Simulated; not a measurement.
# Zn2RbAl2, a composed functional: a self-consistent calculation at fixed positions

Program: an electronic-structure code (development build), plane waves with its own PAW datasets. The cell is a known structure type with other elements put in, at an estimated volume. It was generated, and needn't be a real material.

## Input

Lengths are in Å, energies in eV and positions fractional. Keys for the starting density, mixing and convergence are left out.

```yaml
crystal:
  lattice:
    - [0.0, 4.449263, 0.0]
    - [4.449263, 0.0, 0.0]
    - [2.224632, 2.224632, -5.787937]
  atoms:
    - { symbol: Zn, position: [0.3798, 0.3798, 0.2404] }
    - { symbol: Zn, position: [0.6202, 0.6202, 0.7596] }
    - { symbol: Rb, position: [0.0, 0.0, 0.0] }
    - { symbol: Al, position: [0.75, 0.25, 0.5] }
    - { symbol: Al, position: [0.25, 0.75, 0.5] }
kpoints:
  mp_grid: { grid: [4, 4, 3], shift: [0.0, 0.0, 0.0] }
magnetization:
  spin_polarized: false
scf:
  occupations: { method: fermi_dirac }
  lower_state_search: "off"
hamiltonian:
  pseudopotentials: { kind: paw }
  xc: { exchange: { rpw86: 0.31, pbe: 0.69 }, correlation: pbe }
basis:
  ecutwfc: 420
```

## Result

- Free energy: -11016.0458 eV per cell, -2203.2092 eV per atom (its zero depends on the PAW datasets)
- Energy extrapolated to zero smearing: -11015.9992 eV per cell
- Valence electrons: 39
- k-points at the start of the run: 17
- Spin: not polarised

Electrons near each atom are the smooth valence density's integral over a sphere (radii in Å: Zn 1.40, Rb 1.40, Al 1.40). The spheres may overlap, only waves up to 11 Å⁻¹ are summed, and the values aren't ionic charges.

| Atom | Electrons |
|---|---|
| Zn 1 | 11.24 |
| Zn 2 | 11.24 |
| Rb 3 | 7.50 |
| Al 4 | 1.94 |
| Al 5 | 1.94 |

Long-wave Fourier components of the smooth valence density, as its integral over the cell times exp(-iG·r), in electrons:

| h k l | d, Å | Re | Im |
|---|---|---|---|
| 0 0 1 | 5.788 | 4.44 | 0.00 |
| 0 1 0 | 4.153 | -8.50 | 0.00 |
| 1 0 1 | 4.153 | -8.51 | 0.00 |
| 0 1 1 | 4.153 | -8.51 | 0.00 |
| 1 0 0 | 4.153 | -8.50 | 0.00 |
| 1 -1 0 | 3.146 | 20.5 | 0.00 |
| 1 1 1 | 3.146 | 20.6 | 0.00 |
| 0 1 2 | 2.915 | 14.7 | 0.00 |
| 0 1 -1 | 2.915 | 14.6 | 0.00 |
| 1 0 2 | 2.915 | 14.7 | 0.00 |
| 1 0 -1 | 2.915 | 14.6 | 0.00 |
| 0 0 2 | 2.894 | -11.6 | 0.00 |
| 1 -1 1 | 2.764 | 5.28 | 0.00 |
| 1 -1 -1 | 2.764 | 5.28 | 0.00 |

This state isn't known to be the ground state.
